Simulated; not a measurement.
# Rh2Br6, r2SCAN +U with spin-orbit coupling: a self-consistent calculation at fixed positions

Program: an electronic-structure code (development build), plane waves with its own PAW datasets. The cell is a known structure type with other elements put in, then strained and with its atoms displaced. It was generated, and needn't be a real material.

## Input

Lengths are in Å, energies in eV and positions fractional. Keys for the starting density, mixing and convergence are left out.

```yaml
crystal:
  lattice:
    - [3.078918, -5.809507, 0.019511]
    - [3.031578, -2.056924, -5.429593]
    - [6.866259, 0.053305, 0.097216]
  atoms:
    - { symbol: Rh, position: [0.059259, 0.999022, 0.976265], spin: 1, spin_axis: [0.99987, 0.00776, 0.01416] }
    - { symbol: Rh, position: [0.472257, 0.526396, 0.502938], spin: 1, spin_axis: [0.99987, 0.00776, 0.01416] }
    - { symbol: Br, position: [0.384872, 0.717965, 0.751155] }
    - { symbol: Br, position: [0.122275, 0.369177, 0.743995] }
    - { symbol: Br, position: [0.737298, 0.159027, 0.772626] }
    - { symbol: Br, position: [0.674525, 0.264863, 0.204955] }
    - { symbol: Br, position: [0.848014, 0.646153, 0.241369] }
    - { symbol: Br, position: [0.250877, 0.823245, 0.257901] }
kpoints:
  mp_grid: { grid: [4, 4, 3], shift: [0.0, 0.5, 0.0] }
magnetization:
  noncollinear: true
  spin_orbit: true
scf:
  occupations: { method: gaussian, width: 0.0389 }
hamiltonian:
  pseudopotentials: { kind: paw_fr }
  xc: r2scan
  hubbard:
    projectors: all-electron-ortho-atomic
    sites: [{ species: Rh, l: d, u: 3.95, j: 0.97 }]
basis:
  ecutwfc: 500
```

## Result

- Free energy: -29551.0062 eV per cell, -3693.8758 eV per atom (its zero depends on the PAW datasets)
- Energy extrapolated to zero smearing: -29551.0062 eV per cell
- Valence electrons: 76
- k-points at the start of the run: 48
- Spin: spinor wavefunctions
- Total spin moment of the cell: about (0.0, 0.0, 0.0) μB

Electrons near each atom are the smooth valence density's integral over a sphere (radii in Å: Rh 1.40, Br 1.40). The spheres may overlap, only waves up to 11 Å⁻¹ are summed, and the values aren't ionic charges. The spin moments are the program's own, under a smooth weight round each atom that overlaps its neighbours', so an atom can show some of a neighbour's spin and they needn't add up to the total.

| Atom | Electrons | Spin moment (x, y, z), μB |
|---|---|---|
| Rh 1 | 16.27 | 0.00, -0.01, 0.00 |
| Rh 2 | 16.35 | 0.04, 0.01, 0.01 |
| Br 3 | 6.29 | -0.01, 0.00, 0.00 |
| Br 4 | 6.18 | 0.01, -0.01, 0.00 |
| Br 5 | 6.05 | 0.01, 0.00, 0.00 |
| Br 6 | 6.07 | 0.00, 0.00, 0.00 |
| Br 7 | 6.05 | 0.00, 0.00, 0.00 |
| Br 8 | 6.34 | -0.02, 0.00, 0.00 |

Eigenvalues of the Hubbard occupation matrices (spin and orbital together):

- Rh 1 4d: 0.45 0.52 0.55 0.56 0.97 0.97 0.98 0.99 0.99 0.99
- Rh 2 4d: 0.50 0.54 0.54 0.56 0.96 0.97 0.98 0.99 0.99 0.99

Long-wave Fourier components of the smooth valence density, as the integral over the cell of the density times exp(-iG·r), in electrons:

| h k l | d, Å | Re | Im |
|---|---|---|---|
| 0 0 1 | 5.836 | 1.99 | 2.55 |
| 0 1 0 | 5.463 | -2.96 | 2.97 |
| 1 0 0 | 5.444 | -0.74 | -5.80 |
| 1 1 1 | 5.347 | 0.91 | -2.83 |
| 1 1 0 | 4.817 | 33.6 | -5.63 |
| 1 0 1 | 4.788 | 31.4 | 0.37 |
| 0 1 1 | 4.721 | 33.4 | -2.59 |
| 0 1 -1 | 3.517 | 18.7 | -4.46 |
| 1 0 -1 | 3.480 | 17.5 | -0.93 |
| 1 1 2 | 3.418 | 19.1 | -0.27 |
| 1 -1 0 | 3.308 | 12.1 | 0.98 |
| 2 1 1 | 3.287 | 11.7 | -5.88 |
| 1 2 1 | 3.273 | 14.9 | -4.81 |
| 1 1 -1 | 3.016 | -0.28 | -4.45 |

This state isn't known to be the ground state.
